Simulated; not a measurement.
# Cr8Ta4, a composed functional: a self-consistent calculation at fixed positions

Program: an electronic-structure code (development build), plane waves with its own PAW datasets. The cell is disordered. It was generated, and needn't be a real material.

## Input

Lengths are in Å, energies in eV and positions fractional. Keys for the starting density, mixing and convergence are left out.

```yaml
crystal:
  lattice:
    - [6.218732, -0.819248, 0.658225]
    - [-0.698106, 5.699193, -0.381394]
    - [-0.024118, 0.204946, 5.326713]
  atoms:
    - { symbol: Cr, position: [0.584779, 0.482918, 0.802787] }
    - { symbol: Cr, position: [0.915595, 0.068494, 0.252218] }
    - { symbol: Cr, position: [0.276453, 0.630442, 0.720267] }
    - { symbol: Cr, position: [0.276585, 0.269955, 0.077795] }
    - { symbol: Cr, position: [0.036894, 0.475271, 0.398273] }
    - { symbol: Cr, position: [0.626906, 0.801968, 0.503364] }
    - { symbol: Ta, position: [0.197551, 0.177784, 0.619002] }
    - { symbol: Ta, position: [0.94221, 0.665112, 0.011589] }
    - { symbol: Ta, position: [0.615584, 0.37818, 0.328227] }
    - { symbol: Ta, position: [0.306618, 0.870907, 0.261899] }
    - { symbol: Cr, position: [0.785557, 0.193946, 0.667131] }
    - { symbol: Cr, position: [0.647333, 0.885239, 0.965411] }
kpoints:
  mp_grid: { grid: [3, 3, 4], shift: [0.0, 0.0, 0.0] }
magnetization:
  spin_polarized: false
scf:
  occupations: { method: fermi_dirac }
  lower_state_search: "off"
hamiltonian:
  pseudopotentials: { kind: paw }
  xc: { exchange: r2scan, correlation: pbe }
basis:
  ecutwfc: 500
```

## Result

- Free energy: -66812.7784 eV per cell, -5567.7315 eV per atom (its zero depends on the PAW datasets)
- Energy extrapolated to zero smearing: -66812.5272 eV per cell
- Valence electrons: 164
- k-points at the start of the run: 19
- Spin: not polarised

Electrons near each atom are the smooth valence density's integral over a sphere (radii in Å: Cr 1.40, Ta 1.40). The spheres may overlap, only waves up to 11 Å⁻¹ are summed, and the values aren't ionic charges.

| Atom | Electrons |
|---|---|
| Cr 1 | 14.03 |
| Cr 2 | 13.86 |
| Cr 3 | 13.76 |
| Cr 4 | 13.74 |
| Cr 5 | 14.00 |
| Cr 6 | 13.86 |
| Ta 7 | 11.35 |
| Ta 8 | 11.42 |
| Ta 9 | 11.41 |
| Ta 10 | 11.45 |
| Cr 11 | 13.90 |
| Cr 12 | 13.81 |

Long-wave Fourier components of the smooth valence density, as its integral over the cell times exp(-iG·r), in electrons:

| h k l | d, Å | Re | Im |
|---|---|---|---|
| 1 0 0 | 6.073 | -3.73 | 6.98 |
| 0 1 0 | 5.564 | -6.80 | -3.38 |
| 0 0 1 | 5.307 | -6.77 | -1.34 |
| 1 -1 0 | 4.746 | 6.10 | 20.3 |
| 1 0 1 | 4.189 | -8.11 | -16.9 |
| 0 1 -1 | 3.847 | 6.82 | 19.9 |
| 0 1 1 | 3.833 | -0.36 | -5.90 |
| 1 0 -1 | 3.827 | 0.42 | 13.7 |
| 1 -1 1 | 3.675 | 5.38 | -11.0 |
| 1 1 0 | 3.665 | -1.59 | -2.27 |
| 1 -1 -1 | 3.414 | 22.8 | -13.2 |
| 1 1 1 | 3.093 | -12.3 | 23.9 |
| 2 0 0 | 3.036 | -16.2 | -14.4 |
| 2 -1 0 | 3.005 | -21.6 | 3.33 |

This state isn't known to be the ground state.
